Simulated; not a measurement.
# Pr4Ge4As2, PBE +U: a self-consistent calculation at fixed positions

Program: an electronic-structure code (development build), plane waves with its own PAW datasets. The cell is a known structure type with other elements put in, at an estimated volume. It was generated, and needn't be a real material.

## Input

Lengths are in Å, energies in eV and positions fractional. Keys for the starting density, mixing and convergence are left out.

```yaml
crystal:
  lattice:
    - [7.57131567, 0.0, 0.0]
    - [0.0, 7.57131567, 0.0]
    - [0.0, 0.0, 4.4593292]
  atoms:
    - { symbol: Pr, position: [0.17829, 0.67829, 0.5] }
    - { symbol: Pr, position: [0.32171, 0.17829, 0.5] }
    - { symbol: Pr, position: [0.82171, 0.32171, 0.5] }
    - { symbol: Pr, position: [0.67829, 0.82171, 0.5] }
    - { symbol: Ge, position: [0.37965, 0.87966, 0.0] }
    - { symbol: Ge, position: [0.12034, 0.37965, 0.0] }
    - { symbol: Ge, position: [0.62035, 0.12034, 0.0] }
    - { symbol: Ge, position: [0.87966, 0.62035, 0.0] }
    - { symbol: As, position: [0.0, 0.0, 0.0] }
    - { symbol: As, position: [0.5, 0.5, 0.0] }
kpoints:
  mp_grid: { grid: [3, 3, 4], shift: [0.0, 0.0, 0.0] }
magnetization:
  spin_polarized: true
scf:
  occupations: { method: gaussian, width: 0.1413 }
hamiltonian:
  pseudopotentials: { kind: paw }
  xc: pbe
  hubbard: { projectors: atomic, sites: [{ species: Pr, l: f, u_eff: 4.84 }] }
basis:
  ecutwfc: 420
```

## Result

- Free energy: -54634.9316 eV per cell, -5463.4932 eV per atom (its zero depends on the PAW datasets)
- Energy extrapolated to zero smearing: -54634.9083 eV per cell
- Valence electrons: 138
- k-points at the start of the run: 9
- Spin: collinear
- Total spin moment of the cell: about 8.5 μB

Electrons near each atom are the smooth valence density's integral over a sphere (radii in Å: Pr 1.40, Ge 1.40, As 1.40). The spheres may overlap, only waves up to 11 Å⁻¹ are summed, and the values aren't ionic charges. The spin moments are the program's own, from other spheres that don't overlap.

| Atom | Electrons | Spin moment, μB |
|---|---|---|
| Pr 1 | 10.39 | 2.03 |
| Pr 2 | 10.39 | 2.03 |
| Pr 3 | 10.39 | 2.03 |
| Pr 4 | 10.39 | 2.03 |
| Ge 5 | 12.98 | -0.01 |
| Ge 6 | 12.98 | -0.01 |
| Ge 7 | 12.98 | -0.01 |
| Ge 8 | 12.98 | -0.01 |
| As 9 | 13.82 | -0.02 |
| As 10 | 13.82 | -0.02 |

Long-wave Fourier components of the smooth valence density, as its integral over the cell times exp(-iG·r), in electrons:

| h k l | d, Å | Re | Im |
|---|---|---|---|
| 1 1 0 | 5.354 | -7.25 | 0.00 |
| 1 -1 0 | 5.354 | -7.25 | 0.00 |
| 0 0 1 | 4.459 | 37.1 | 0.00 |
| 0 2 0 | 3.786 | 7.27 | 0.00 |
| 2 0 0 | 3.786 | 7.27 | 0.00 |
| 1 1 1 | 3.426 | 4.86 | 0.00 |
| 1 1 -1 | 3.426 | 4.86 | 0.00 |
| 1 -1 1 | 3.426 | 4.86 | 0.00 |
| 1 -1 -1 | 3.426 | 4.86 | 0.00 |
| 1 2 0 | 3.386 | 10.2 | 0.00 |
| 1 -2 0 | 3.386 | -10.2 | 0.00 |
| 2 1 0 | 3.386 | -10.2 | 0.00 |
| 2 -1 0 | 3.386 | 10.2 | 0.00 |
| 0 2 1 | 2.886 | 34.6 | 0.00 |

This state isn't known to be the ground state. An open f shell has many self-consistent states, and a run often ends in a higher one.
